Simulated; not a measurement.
# Zn2Al4Se8, PBE: a self-consistent calculation at fixed positions

Program: an electronic-structure code (development build), plane waves with its own PAW datasets. The cell is strained, with displaced atoms. It was generated, and needn't be a real material.

## Input

Lengths are in Å, energies in eV and positions fractional. Keys for the starting density, mixing and convergence are left out.

```yaml
crystal:
  lattice:
    - [-2.735384, 2.645595, 5.515537]
    - [5.646029, 0.151232, 0.012131]
    - [3.037847, 8.525071, -5.659838]
  atoms:
    - { symbol: Zn, position: [0.972979, 0.006653, 0.006829] }
    - { symbol: Zn, position: [0.518739, 0.040149, 0.506626] }
    - { symbol: Al, position: [0.10667, 0.232841, 0.612345] }
    - { symbol: Al, position: [0.628839, 0.272076, 0.128729] }
    - { symbol: Se, position: [0.320339, 0.379953, 0.062132] }
    - { symbol: Se, position: [0.846393, 0.416282, 0.559126] }
    - { symbol: Se, position: [0.176344, 0.11843, 0.444843] }
    - { symbol: Se, position: [0.684828, 0.135526, 0.950199] }
    - { symbol: Se, position: [0.037173, 0.835673, 0.810758] }
    - { symbol: Se, position: [0.603301, 0.923844, 0.282732] }
    - { symbol: Se, position: [0.459969, 0.639681, 0.677508] }
    - { symbol: Se, position: [0.944042, 0.607072, 0.20897] }
    - { symbol: Al, position: [0.247734, 0.554587, 0.255746] }
    - { symbol: Al, position: [0.746833, 0.512399, 0.749492] }
kpoints:
  mp_grid: { grid: [3, 4, 2], shift: [0.0, 0.5, 0.5] }
magnetization:
  spin_polarized: false
scf:
  occupations: { method: fermi_dirac }
  lower_state_search: "off"
hamiltonian:
  pseudopotentials: { kind: paw }
  xc: pbe
basis:
  ecutwfc: 420
```

## Result

- Free energy: -52549.2213 eV per cell, -3753.5158 eV per atom (its zero depends on the PAW datasets)
- Energy extrapolated to zero smearing: -52549.2213 eV per cell
- Valence electrons: 164
- k-points at the start of the run: 12
- Spin: not polarised

Electrons near each atom are the smooth valence density's integral over a sphere (radii in Å: Zn 1.40, Al 1.40, Se 1.40). The spheres may overlap, only waves up to 11 Å⁻¹ are summed, and the values aren't ionic charges.

| Atom | Electrons |
|---|---|
| Zn 1 | 11.31 |
| Zn 2 | 11.23 |
| Al 3 | 2.31 |
| Al 4 | 2.68 |
| Se 5 | 15.11 |
| Se 6 | 15.19 |
| Se 7 | 15.16 |
| Se 8 | 15.23 |
| Se 9 | 15.16 |
| Se 10 | 15.21 |
| Se 11 | 15.20 |
| Se 12 | 15.31 |
| Al 13 | 2.28 |
| Al 14 | 2.52 |

Long-wave Fourier components of the smooth valence density, as its integral over the cell times exp(-iG·r), in electrons:

| h k l | d, Å | Re | Im |
|---|---|---|---|
| 0 0 1 | 10.076 | -0.42 | -2.78 |
| 1 0 0 | 6.099 | 4.88 | 9.18 |
| 1 0 -1 | 5.556 | 11.3 | 2.78 |
| 0 1 0 | 5.040 | 14.1 | -4.04 |
| 0 0 2 | 5.038 | 16.2 | -9.49 |
| 1 -1 -1 | 5.018 | 11.5 | -0.61 |
| 0 1 1 | 5.006 | -4.51 | -4.47 |
| 1 0 1 | 4.934 | 11.5 | 3.94 |
| 1 -1 0 | 4.794 | -3.30 | -0.89 |
| 1 -1 -2 | 4.241 | -3.48 | 1.43 |
| 1 0 -2 | 4.167 | 0.87 | -12.1 |
| 0 1 -1 | 4.134 | 8.65 | 3.31 |
| 0 1 2 | 4.077 | 18.6 | -11.4 |
| 1 -1 1 | 3.863 | 18.4 | 8.96 |

This state isn't known to be the ground state.
